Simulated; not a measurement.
# SC2SeH4, PBE: a self-consistent calculation at fixed positions

Program: an electronic-structure code (development build), plane waves with its own PAW datasets. The system is an isolated atom, molecule or cluster in a periodic box.

## Input

Lengths are in Å, energies in eV and positions fractional. Keys for the starting density, mixing and convergence are left out.

```yaml
crystal:
  lattice:
    - [10.380083, 0.0, 0.0]
    - [0.0, 12.127982, 0.0]
    - [0.0, 0.0, 11.959133]
  atoms:
    - { symbol: S, position: [0.416158484, 0.480154799, 0.400405162] }
    - { symbol: C, position: [0.531891188, 0.589652409, 0.420827877] }
    - { symbol: C, position: [0.445937079, 0.414478515, 0.536916158] }
    - { symbol: Se, position: [0.39354728, 0.480183138, 0.658415605] }
    - { symbol: H, position: [0.575485847, 0.611806317, 0.341584395] }
    - { symbol: H, position: [0.60645272, 0.564555522, 0.475772539] }
    - { symbol: H, position: [0.483497508, 0.663171228, 0.452030829] }
    - { symbol: H, position: [0.493545092, 0.336828772, 0.541427595] }
kpoints:
  mp_grid: { grid: [1, 1, 1], shift: [0.0, 0.0, 0.0] }
magnetization:
  spin_polarized: false
scf:
  occupations: { method: fixed }
  lower_state_search: "off"
hamiltonian:
  pseudopotentials: { kind: paw }
  xc: pbe
basis:
  ecutwfc: 420
```

## Result

- Free energy: -6935.0858 eV per cell, -866.8857 eV per atom (its zero depends on the PAW datasets)
- Valence electrons: 34
- k-points at the start of the run: 1
- Spin: not polarised

Electrons near each atom are the smooth valence density's integral over a sphere (radii in Å: S 1.32, C 1.06, Se 1.40, H 0.66). The spheres may overlap, only waves up to 11 Å⁻¹ are summed, and the values aren't ionic charges.

| Atom | Electrons |
|---|---|
| S 1 | 5.63 |
| C 2 | 4.55 |
| C 3 | 4.15 |
| Se 4 | 15.25 |
| H 5 | 0.88 |
| H 6 | 0.91 |
| H 7 | 0.88 |
| H 8 | 0.90 |

Long-wave Fourier components of the smooth valence density, as its integral over the cell times exp(-iG·r), in electrons:

| h k l | d, Å | Re | Im |
|---|---|---|---|
| 0 1 0 | 12.128 | -30.3 | -1.59 |
| 0 0 1 | 11.959 | -23.5 | 7.78 |
| 1 0 0 | 10.380 | -27.7 | -12.1 |
| 0 1 1 | 8.515 | 24.1 | -7.01 |
| 0 1 -1 | 8.515 | 17.0 | 8.83 |
| 1 1 0 | 7.886 | 21.6 | 12.7 |
| 1 -1 0 | 7.886 | 27.4 | 10.5 |
| 1 0 1 | 7.839 | 26.8 | 1.74 |
| 1 0 -1 | 7.839 | 12.2 | 12.6 |
| 1 1 1 | 6.583 | -24.8 | -2.35 |
| 1 1 -1 | 6.583 | -4.93 | -12.6 |
| 1 -1 1 | 6.583 | -22.8 | -0.07 |
| 1 -1 -1 | 6.583 | -15.1 | -12.3 |
| 0 2 0 | 6.064 | 21.8 | 3.18 |

This state isn't known to be the ground state.
